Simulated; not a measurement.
# Bi2Au2Ca2, a composed functional: a self-consistent calculation at fixed positions

Program: an electronic-structure code (development build), plane waves with its own PAW datasets. The cell is a known structure type with other elements put in, at an estimated volume. It was generated, and needn't be a real material.

## Input

Lengths are in Å, energies in eV and positions fractional. Keys for the starting density, mixing and convergence are left out.

```yaml
crystal:
  lattice:
    - [2.314973, 4.009648, 0.0]
    - [-2.314973, 4.009648, 0.0]
    - [0.0, 0.0, 8.415017]
  atoms:
    - { symbol: Bi, position: [0.3333, 0.3334, 0.25] }
    - { symbol: Bi, position: [0.6666, 0.6667, 0.75] }
    - { symbol: Au, position: [0.3333, 0.3334, 0.75] }
    - { symbol: Au, position: [0.6666, 0.6667, 0.25] }
    - { symbol: Ca, position: [0.0, 0.0, 0.0] }
    - { symbol: Ca, position: [0.0, 0.0, 0.5] }
kpoints:
  mp_grid: { grid: [3, 3, 1], shift: [0, 0, 0] }
magnetization:
  spin_polarized: false
scf:
  occupations: { method: methfessel_paxton, width: 0.0188 }
hamiltonian:
  pseudopotentials: { kind: paw }
  xc:
    exchange: pbe
    correlation: pbe
    exx: { coeff: 0.198, omega: 0.192 }
basis:
  ecutwfc: 420
```

## Result

The hybrid ran on the mesh above. Its free energy and density were then corrected to a 5×5×2 mesh, by adding the change that a PBE run showed between the two meshes.

- Free energy: -54741.0435 eV per cell, -9123.5072 eV per atom (its zero depends on the PAW datasets)
- Valence electrons: 88
- k-points at the start of the run: 4
- Spin: not polarised

Electrons near each atom are the smooth valence density's integral over a sphere (radii in Å: Bi 1.40, Au 1.40, Ca 1.40). The spheres may overlap, only waves up to 11 Å⁻¹ are summed, and the values aren't ionic charges.

| Atom | Electrons |
|---|---|
| Bi 1 | 13.10 |
| Bi 2 | 13.10 |
| Au 3 | 18.02 |
| Au 4 | 18.02 |
| Ca 5 | 8.33 |
| Ca 6 | 8.33 |

Long-wave Fourier components of the smooth valence density, as the integral over the cell of the density times exp(-iG·r), in electrons:

| h k l | d, Å | Re | Im |
|---|---|---|---|
| 0 0 2 | 4.207 | -36.5 | 0.00 |
| 0 1 0 | 4.010 | -11.1 | 0.01 |
| 1 0 0 | 4.010 | -11.1 | -0.01 |
| 1 1 0 | 4.010 | -11.1 | 0.00 |
| 0 1 1 | 3.620 | 7.01 | 0.00 |
| 0 1 -1 | 3.620 | -7.01 | 0.00 |
| 1 0 1 | 3.620 | 7.01 | 0.00 |
| 1 0 -1 | 3.620 | -7.01 | 0.00 |
| 1 1 1 | 3.620 | -7.01 | 0.00 |
| 1 1 -1 | 3.620 | 7.01 | 0.00 |
| 0 1 2 | 2.903 | 29.8 | -0.01 |
| 0 1 -2 | 2.903 | 29.8 | -0.01 |
| 1 0 2 | 2.903 | 29.8 | 0.01 |
| 1 0 -2 | 2.903 | 29.8 | 0.01 |

This state isn't known to be the ground state.
